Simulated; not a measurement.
# Ru2Sn8Mg2, a composed functional: a self-consistent calculation at fixed positions

Program: an electronic-structure code (development build), plane waves with its own PAW datasets. The cell is a slab in vacuum. It was generated, and needn't be a real material.

## Input

Lengths are in Å, energies in eV and positions fractional. Keys for the starting density, mixing and convergence are left out.

```yaml
crystal:
  lattice:
    - [6.884539, 0.0, 0.0]
    - [3.477138, -11.759271, 0.0]
    - [0.0, 0.0, 19.88465021]
  atoms:
    - { symbol: Ru, position: [0.084662, 0.965103, 0.52313514] }
    - { symbol: Ru, position: [0.742247, 0.700833, 0.43016464] }
    - { symbol: Sn, position: [0.699377, 0.465495, 0.4274654] }
    - { symbol: Sn, position: [0.38951, 0.729434, 0.50736592] }
    - { symbol: Sn, position: [0.800043, 0.823275, 0.54889618] }
    - { symbol: Sn, position: [0.130547, 0.580756, 0.46431677] }
    - { symbol: Sn, position: [0.7004, 0.084993, 0.48278629] }
    - { symbol: Sn, position: [0.753918, 0.344536, 0.5725346] }
    - { symbol: Sn, position: [0.46484, 0.927064, 0.43291969] }
    - { symbol: Sn, position: [0.136589, 0.186936, 0.51476212] }
    - { symbol: Mg, position: [0.782043, 0.585843, 0.5536532] }
    - { symbol: Mg, position: [0.408803, 0.326391, 0.47419432] }
kpoints:
  mp_grid: { grid: [3, 2, 1], shift: [0.5, 0.0, 0.0] }
magnetization:
  spin_polarized: false
scf:
  occupations: { method: fermi_dirac, width: 0.0103 }
  lower_state_search: "off"
hamiltonian:
  pseudopotentials: { kind: paw }
  xc: { exchange: r2scan, correlation: pbe }
efield:
  axis: 3
  dipole_correction: true
basis:
  ecutwfc: 500
```

## Result

- Free energy: -63927.2839 eV per cell, -5327.2737 eV per atom (its zero depends on the PAW datasets)
- Energy extrapolated to zero smearing: -63927.2823 eV per cell
- Valence electrons: 164
- k-points at the start of the run: 4
- Spin: not polarised

Electrons near each atom are the smooth valence density's integral over a sphere (radii in Å: Ru 1.40, Sn 1.40, Mg 1.40). The spheres may overlap, only waves up to 11 Å⁻¹ are summed, and the values aren't ionic charges.

| Atom | Electrons |
|---|---|
| Ru 1 | 14.75 |
| Ru 2 | 14.90 |
| Sn 3 | 12.03 |
| Sn 4 | 12.14 |
| Sn 5 | 12.07 |
| Sn 6 | 12.12 |
| Sn 7 | 12.08 |
| Sn 8 | 12.09 |
| Sn 9 | 12.10 |
| Sn 10 | 12.06 |
| Mg 11 | 8.84 |
| Mg 12 | 8.71 |

Long-wave Fourier components of the smooth valence density, as the integral over the cell of the density times exp(-iG·r), in electrons:

| h k l | d, Å | Re | Im |
|---|---|---|---|
| 0 0 1 | 19.885 | -154 | -6.84 |
| 0 1 0 | 11.759 | -1.66 | 19.1 |
| 0 1 1 | 10.122 | 6.27 | -14.3 |
| 0 1 -1 | 10.122 | -6.47 | -20.7 |
| 0 0 2 | 9.942 | 127 | 11.5 |
| 0 1 2 | 7.592 | -5.72 | 7.09 |
| 0 1 -2 | 7.592 | 15.2 | 19.2 |
| 0 0 3 | 6.628 | -90.6 | -12.8 |
| 1 1 0 | 6.612 | -5.31 | -19.4 |
| 1 0 0 | 6.602 | -2.58 | 29.4 |
| 1 1 1 | 6.275 | 4.40 | 25.5 |
| 1 1 -1 | 6.275 | 3.96 | 7.73 |
| 1 0 1 | 6.266 | 0.64 | -14.4 |
| 1 0 -1 | 6.266 | 2.58 | -35.2 |

This state isn't known to be the ground state.
